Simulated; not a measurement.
# Os2B2, r2SCAN: a self-consistent calculation at fixed positions

Program: an electronic-structure code (development build), plane waves with its own PAW datasets. The system is an isolated atom, molecule or cluster in a periodic box.

## Input

Lengths are in Å, energies in eV and positions fractional. Keys for the starting density, mixing and convergence are left out.

```yaml
crystal:
  lattice:
    - [10.530601, 0.0, 0.0]
    - [0.0, 7.687751, 0.0]
    - [0.0, 0.0, 10.525509]
  atoms:
    - { symbol: Os, position: [0.527657437, 0.523108369, 0.348317987] }
    - { symbol: Os, position: [0.348149533, 0.476891631, 0.530382269] }
    - { symbol: B, position: [0.651850467, 0.504347354, 0.651682013] }
    - { symbol: B, position: [0.539174924, 0.506334232, 0.536742776] }
kpoints:
  mp_grid: { grid: [1, 1, 1], shift: [0.0, 0.0, 0.0] }
magnetization:
  spin_polarized: false
scf:
  occupations: { method: fermi_dirac }
  lower_state_search: "off"
hamiltonian:
  pseudopotentials: { kind: paw }
  xc: r2scan
basis:
  ecutwfc: 500
```

## Result

- Free energy: -23089.4629 eV per cell, -5772.3657 eV per atom (its zero depends on the PAW datasets)
- Energy extrapolated to zero smearing: -23089.2338 eV per cell
- Valence electrons: 38
- k-points at the start of the run: 1
- Spin: not polarised

Electrons near each atom are the smooth valence density's integral over a sphere (radii in Å: Os 1.40, B 1.15). The spheres may overlap, only waves up to 11 Å⁻¹ are summed, and the values aren't ionic charges.

| Atom | Electrons |
|---|---|
| Os 1 | 14.53 |
| Os 2 | 14.50 |
| B 3 | 2.22 |
| B 4 | 3.20 |

Long-wave Fourier components of the smooth valence density, as its integral over the cell times exp(-iG·r), in electrons:

| h k l | d, Å | Re | Im |
|---|---|---|---|
| 1 0 0 | 10.531 | -28.2 | -6.77 |
| 0 0 1 | 10.525 | -28.1 | -6.54 |
| 0 1 0 | 7.688 | -33.8 | 0.18 |
| 1 0 1 | 7.444 | 22.1 | 16.3 |
| 1 0 -1 | 7.444 | 17.9 | 0.08 |
| 1 1 0 | 6.209 | 23.2 | 5.23 |
| 1 -1 0 | 6.209 | 27.1 | 6.99 |
| 0 1 1 | 6.208 | 26.9 | 6.51 |
| 0 1 -1 | 6.208 | 23.3 | -5.30 |
| 1 1 1 | 5.348 | -19.8 | -14.7 |
| 1 1 -1 | 5.348 | -12.6 | 0.11 |
| 1 -1 1 | 5.348 | -19.9 | -14.8 |
| 1 -1 -1 | 5.348 | -19.3 | -0.25 |
| 2 0 0 | 5.265 | 9.49 | 5.16 |

This state isn't known to be the ground state.
